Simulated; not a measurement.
# Ba2S6Ti2, r2SCAN: a self-consistent calculation at fixed positions

Program: an electronic-structure code (development build), plane waves with its own PAW datasets. The cell is a slab in vacuum. It was generated, and needn't be a real material.

## Input

Lengths are in Å, energies in eV and positions fractional. Keys for the starting density, mixing and convergence are left out.

```yaml
crystal:
  lattice:
    - [6.676548, 0.0, 0.0]
    - [-3.452502, 7.880119, 0.0]
    - [0.0, 0.0, 14.734293]
  atoms:
    - { symbol: Ba, position: [0.164951, 0.317142, 0.175239] }
    - { symbol: Ba, position: [0.452233, 0.915328, 0.217387] }
    - { symbol: S, position: [0.787396, 0.079679, 0.041331] }
    - { symbol: S, position: [0.970923, 0.906214, 0.22611] }
    - { symbol: S, position: [0.280985, 0.091501, 0.039818] }
    - { symbol: S, position: [0.070134, 0.666536, 0.08937] }
    - { symbol: S, position: [0.672398, 0.340479, 0.186] }
    - { symbol: S, position: [0.592101, 0.663794, 0.086343] }
    - { symbol: Ti, position: [0.812201, 0.612927, 0.207138] }
    - { symbol: Ti, position: [0.943315, 0.890218, 0.058095] }
kpoints:
  mp_grid: { grid: [3, 3, 1], shift: [0.5, 0.0, 0.0] }
magnetization:
  spin_polarized: false
scf:
  occupations: { method: fermi_dirac }
hamiltonian:
  pseudopotentials: { kind: paw }
  xc: r2scan
basis:
  ecutwfc: 500
```

## Result

- Free energy: -22385.6865 eV per cell, -2238.5686 eV per atom (its zero depends on the PAW datasets)
- Energy extrapolated to zero smearing: -22385.6446 eV per cell
- Valence electrons: 80
- k-points at the start of the run: 5
- Spin: not polarised

Electrons near each atom are the smooth valence density's integral over a sphere (radii in Å: Ba 1.40, S 1.32, Ti 1.40). The spheres may overlap, only waves up to 11 Å⁻¹ are summed, and the values aren't ionic charges.

| Atom | Electrons |
|---|---|
| Ba 1 | 7.31 |
| Ba 2 | 7.31 |
| S 3 | 5.28 |
| S 4 | 5.43 |
| S 5 | 5.30 |
| S 6 | 5.36 |
| S 7 | 5.37 |
| S 8 | 5.32 |
| Ti 9 | 11.13 |
| Ti 10 | 11.13 |

Long-wave Fourier components of the smooth valence density, as its integral over the cell times exp(-iG·r), in electrons:

| h k l | d, Å | Re | Im |
|---|---|---|---|
| 0 0 1 | 14.734 | 44.9 | -53.0 |
| 0 1 0 | 7.880 | 9.37 | 12.7 |
| 0 0 2 | 7.367 | -7.81 | -42.8 |
| 0 1 1 | 6.949 | 18.0 | 6.62 |
| 0 1 -1 | 6.949 | 0.39 | 7.02 |
| 1 -1 0 | 6.179 | 13.1 | -12.5 |
| 1 0 0 | 6.115 | 13.4 | 10.7 |
| 1 -1 1 | 5.699 | 0.53 | -10.9 |
| 1 -1 -1 | 5.699 | 20.7 | 1.03 |
| 1 0 1 | 5.648 | 18.3 | -1.94 |
| 1 0 -1 | 5.648 | 1.92 | 11.6 |
| 0 1 2 | 5.382 | 18.2 | -1.13 |
| 0 1 -2 | 5.382 | 4.36 | -0.43 |
| 0 0 3 | 4.911 | -13.2 | -5.33 |

This state isn't known to be the ground state.
